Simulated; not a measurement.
# Ni3B6Yb2, r2SCAN: a self-consistent calculation at fixed positions

Program: an electronic-structure code (development build), plane waves with its own PAW datasets. The cell is a slab in vacuum. It was generated, and needn't be a real material.

## Input

Lengths are in Å, energies in eV and positions fractional. Keys for the starting density, mixing and convergence are left out.

```yaml
crystal:
  lattice:
    - [5.629579, 0.0, 0.0]
    - [-0.717666, -5.626346, 0.0]
    - [0.0, 0.0, 15.140093]
  atoms:
    - { symbol: Ni, position: [0.260296, 0.243644, 0.166045] }
    - { symbol: Ni, position: [0.776851, 0.75957, 0.167095] }
    - { symbol: B, position: [0.079898, 0.39122, 0.054857] }
    - { symbol: B, position: [0.922283, 0.61933, 0.055172] }
    - { symbol: B, position: [0.394802, 0.078758, 0.052529] }
    - { symbol: B, position: [0.614321, 0.932232, 0.057133] }
    - { symbol: B, position: [0.3699, 0.374684, 0.054179] }
    - { symbol: B, position: [0.616703, 0.624466, 0.058936] }
    - { symbol: Yb, position: [0.729127, 0.270062, 0.165611] }
    - { symbol: Yb, position: [0.280297, 0.732481, 0.173089] }
    - { symbol: Ni, position: [0.002314, 0.993841, 0.057502] }
kpoints:
  mp_grid: { grid: [3, 3, 1], shift: [0.5, 0.0, 0.0] }
magnetization:
  spin_polarized: false
scf:
  occupations: { method: fermi_dirac }
  lower_state_search: standard
hamiltonian:
  pseudopotentials: { kind: paw }
  xc: r2scan
basis:
  ecutwfc: 500
```

## Result

- Free energy: -46081.4505 eV per cell, -4189.2228 eV per atom (its zero depends on the PAW datasets)
- Energy extrapolated to zero smearing: -46081.2568 eV per cell
- Valence electrons: 120
- k-points at the start of the run: 5
- Spin: not polarised

Electrons near each atom are the smooth valence density's integral over a sphere (radii in Å: Ni 1.38, B 1.15, Yb 1.40). The spheres may overlap, only waves up to 11 Å⁻¹ are summed, and the values aren't ionic charges.

| Atom | Electrons |
|---|---|
| Ni 1 | 17.98 |
| Ni 2 | 17.97 |
| B 3 | 3.10 |
| B 4 | 3.07 |
| B 5 | 3.16 |
| B 6 | 3.13 |
| B 7 | 3.30 |
| B 8 | 3.13 |
| Yb 9 | 22.15 |
| Yb 10 | 22.08 |
| Ni 11 | 17.83 |

Long-wave Fourier components of the smooth valence density, as its integral over the cell times exp(-iG·r), in electrons:

| h k l | d, Å | Re | Im |
|---|---|---|---|
| 0 0 1 | 15.140 | 73.8 | -84.0 |
| 0 0 2 | 7.570 | -15.3 | -89.0 |
| 0 1 0 | 5.626 | 10.3 | 0.59 |
| 1 0 0 | 5.584 | 8.43 | -0.29 |
| 0 1 1 | 5.274 | 11.9 | -2.37 |
| 0 1 -1 | 5.274 | 10.3 | 1.56 |
| 1 0 1 | 5.239 | 9.70 | -0.01 |
| 1 0 -1 | 5.239 | 10.5 | 0.85 |
| 0 0 3 | 5.047 | -58.9 | -24.4 |
| 0 1 2 | 4.516 | 11.0 | -7.66 |
| 0 1 -2 | 4.516 | 12.2 | 4.81 |
| 1 0 2 | 4.494 | 13.1 | -3.74 |
| 1 0 -2 | 4.494 | 11.5 | 5.80 |
| 1 -1 0 | 4.241 | 10.1 | -3.24 |

This state isn't known to be the ground state.
